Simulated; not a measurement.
# Li2Rh2Sn7, PBE: a self-consistent calculation at fixed positions

Program: an electronic-structure code (development build), plane waves with its own PAW datasets. The cell is a crystal's, with a point defect. It was generated, and needn't be a real material.

## Input

Lengths are in Å, energies in eV and positions fractional. Keys for the starting density, mixing and convergence are left out.

```yaml
crystal:
  lattice:
    - [-0.011862, 6.534991, 0.055366]
    - [6.482172, -0.011862, 0.090587]
    - [3.157018, 3.213808, -5.612604]
  atoms:
    - { symbol: Li, position: [0.005167, 0.001939, 0.011435] }
    - { symbol: Li, position: [0.515859, 0.491521, 0.99215] }
    - { symbol: Rh, position: [0.269292, 0.243784, 0.523786] }
    - { symbol: Rh, position: [0.73686, 0.724397, 0.543294] }
    - { symbol: Sn, position: [0.711907, 0.520383, 0.288854] }
    - { symbol: Sn, position: [0.51441, 0.023994, 0.281019] }
    - { symbol: Sn, position: [0.072506, 0.230041, 0.260295] }
    - { symbol: Sn, position: [0.210509, 0.719082, 0.246033] }
    - { symbol: Sn, position: [0.774063, 0.311562, 0.725517] }
    - { symbol: Sn, position: [0.972992, 0.765221, 0.744059] }
    - { symbol: Sn, position: [0.287762, 0.453395, 0.735116] }
kpoints:
  mp_grid: { grid: [3, 3, 3], shift: [0.5, 0.0, 0.5] }
magnetization:
  spin_polarized: false
scf:
  occupations: { method: fermi_dirac }
  lower_state_search: "off"
hamiltonian:
  pseudopotentials: { kind: paw }
  xc: pbe
basis:
  ecutwfc: 420
```

## Result

- Free energy: -55386.1940 eV per cell, -5035.1085 eV per atom (its zero depends on the PAW datasets)
- Energy extrapolated to zero smearing: -55386.1130 eV per cell
- Valence electrons: 138
- k-points at the start of the run: 14
- Spin: not polarised

Electrons near each atom are the smooth valence density's integral over a sphere (radii in Å: Li 1.40, Rh 1.40, Sn 1.40). The spheres may overlap, only waves up to 11 Å⁻¹ are summed, and the values aren't ionic charges.

| Atom | Electrons |
|---|---|
| Li 1 | 2.80 |
| Li 2 | 3.00 |
| Rh 3 | 16.33 |
| Rh 4 | 16.37 |
| Sn 5 | 12.30 |
| Sn 6 | 12.24 |
| Sn 7 | 12.25 |
| Sn 8 | 12.21 |
| Sn 9 | 12.30 |
| Sn 10 | 12.29 |
| Sn 11 | 12.42 |

Long-wave Fourier components of the smooth valence density, as its integral over the cell times exp(-iG·r), in electrons:

| h k l | d, Å | Re | Im |
|---|---|---|---|
| 1 0 0 | 5.707 | 6.46 | -1.71 |
| 0 1 0 | 5.698 | -17.1 | -3.27 |
| 0 0 1 | 5.683 | -32.9 | -5.10 |
| 1 0 1 | 5.624 | -3.40 | 7.13 |
| 0 1 1 | 5.564 | 4.07 | -11.5 |
| 1 -1 0 | 4.610 | 18.2 | -9.59 |
| 1 1 1 | 4.592 | 3.48 | 9.02 |
| 1 1 0 | 3.628 | -16.0 | -0.14 |
| 1 -1 1 | 3.594 | -16.5 | 17.5 |
| 1 -1 -1 | 3.567 | -20.3 | -9.14 |
| 1 1 2 | 3.518 | -17.4 | -1.03 |
| 0 1 -1 | 3.311 | 2.81 | 13.2 |
| 1 0 -1 | 3.302 | 9.96 | -10.2 |
| 2 0 1 | 3.267 | 1.40 | -11.8 |

This state isn't known to be the ground state.
